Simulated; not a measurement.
# Ir2ErPd2, a composed functional: a self-consistent calculation at fixed positions

Program: an electronic-structure code (development build), plane waves with its own PAW datasets. The cell is a known structure type with other elements put in, at an estimated volume. It was generated, and needn't be a real material.

## Input

Lengths are in Å, energies in eV and positions fractional. Keys for the starting density, mixing and convergence are left out.

```yaml
crystal:
  lattice:
    - [0.0, 3.97515, 0.0]
    - [3.97515, 0.0, 0.0]
    - [1.987575, 1.987575, -4.810302]
  atoms:
    - { symbol: Ir, position: [0.384, 0.384, 0.232] }
    - { symbol: Ir, position: [0.616, 0.616, 0.768] }
    - { symbol: Er, position: [0.0, 0.0, 0.0] }
    - { symbol: Pd, position: [0.75, 0.25, 0.5] }
    - { symbol: Pd, position: [0.25, 0.75, 0.5] }
kpoints:
  mp_grid: { grid: [5, 5, 4], shift: [0.5, 0.5, 0.0] }
magnetization:
  spin_polarized: false
scf:
  occupations: { method: methfessel_paxton, width: 0.1375 }
hamiltonian:
  pseudopotentials: { kind: paw }
  xc: { exchange: r2scan, correlation: pbe }
basis:
  ecutwfc: 500
```

## Result

- Free energy: -49956.3539 eV per cell, -9991.2708 eV per atom (its zero depends on the PAW datasets)
- Energy extrapolated to zero smearing: -49956.3453 eV per cell
- Valence electrons: 92
- k-points at the start of the run: 33
- Spin: not polarised

Electrons near each atom are the smooth valence density's integral over a sphere (radii in Å: Ir 1.40, Er 1.40, Pd 1.40). The spheres may overlap, only waves up to 11 Å⁻¹ are summed, and the values aren't ionic charges.

| Atom | Electrons |
|---|---|
| Ir 1 | 16.86 |
| Ir 2 | 16.86 |
| Er 3 | 20.10 |
| Pd 4 | 18.18 |
| Pd 5 | 18.18 |

Long-wave Fourier components of the smooth valence density, as its integral over the cell times exp(-iG·r), in electrons:

| h k l | d, Å | Re | Im |
|---|---|---|---|
| 0 0 1 | 4.810 | -8.67 | 0.00 |
| 0 1 0 | 3.674 | -1.30 | 0.00 |
| 0 1 1 | 3.674 | -1.30 | 0.00 |
| 1 0 0 | 3.674 | -1.30 | 0.00 |
| 1 0 1 | 3.674 | -1.30 | 0.00 |
| 1 1 1 | 2.811 | 10.4 | 0.00 |
| 1 -1 0 | 2.811 | 10.4 | 0.00 |
| 0 1 -1 | 2.496 | 22.0 | 0.00 |
| 1 0 -1 | 2.496 | 22.0 | 0.00 |
| 0 1 2 | 2.496 | 22.0 | 0.00 |
| 1 0 2 | 2.496 | 22.0 | 0.00 |
| 1 1 0 | 2.427 | 33.3 | 0.00 |
| 1 -1 1 | 2.427 | 33.3 | 0.00 |
| 1 -1 -1 | 2.427 | 33.3 | 0.00 |

This state isn't known to be the ground state.
